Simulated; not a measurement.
# W2Sc, PBE: a self-consistent calculation at fixed positions

Program: an electronic-structure code (development build), plane waves with its own PAW datasets. The cell is a known structure type with other elements put in, then strained and with its atoms displaced. It was generated, and needn't be a real material.

## Input

Lengths are in Å, energies in eV and positions fractional. Keys for the starting density, mixing and convergence are left out.

```yaml
crystal:
  lattice:
    - [0.001426, 3.283259, 3.275812]
    - [3.276647, 0.003718, 3.27352]
    - [3.281499, 3.285819, -0.001134]
  atoms:
    - { symbol: W, position: [0.283911, 0.242381, 0.21731] }
    - { symbol: W, position: [0.70516, 0.745058, 0.782088] }
    - { symbol: Sc, position: [0.001256, 0.975146, 0.032075] }
kpoints:
  mp_grid: { grid: [5, 5, 5], shift: [0.0, 0.0, 0.5] }
magnetization:
  spin_polarized: false
scf:
  occupations: { method: fermi_dirac }
  lower_state_search: "off"
hamiltonian:
  pseudopotentials: { kind: paw }
  xc: pbe
basis:
  ecutwfc: 420
```

## Result

- Free energy: -22899.6805 eV per cell, -7633.2268 eV per atom (its zero depends on the PAW datasets)
- Energy extrapolated to zero smearing: -22899.6072 eV per cell
- Valence electrons: 39
- k-points at the start of the run: 63
- Spin: not polarised

Electrons near each atom are the smooth valence density's integral over a sphere (radii in Å: W 1.40, Sc 1.40). The spheres may overlap, only waves up to 11 Å⁻¹ are summed, and the values aren't ionic charges.

| Atom | Electrons |
|---|---|
| W 1 | 12.11 |
| W 2 | 12.11 |
| Sc 3 | 9.97 |

Long-wave Fourier components of the smooth valence density, as its integral over the cell times exp(-iG·r), in electrons:

| h k l | d, Å | Re | Im |
|---|---|---|---|
| 0 0 1 | 3.789 | 11.1 | -1.52 |
| 1 1 1 | 3.788 | 8.18 | -0.36 |
| 1 0 0 | 3.785 | 2.95 | -0.22 |
| 0 1 0 | 3.782 | 7.58 | 1.19 |
| 1 0 1 | 3.283 | -9.20 | -2.03 |
| 0 1 1 | 3.278 | -8.69 | -0.96 |
| 1 1 0 | 3.275 | -8.61 | -0.12 |
| 1 1 2 | 2.322 | 14.9 | -0.46 |
| 2 1 1 | 2.319 | 14.6 | 0.78 |
| 1 0 -1 | 2.318 | 13.9 | 1.22 |
| 0 1 -1 | 2.318 | 14.7 | 2.11 |
| 1 -1 0 | 2.317 | 14.6 | -0.84 |
| 1 2 1 | 2.316 | 15.0 | 1.68 |
| 2 1 2 | 1.980 | 3.22 | -1.12 |

This state isn't known to be the ground state.
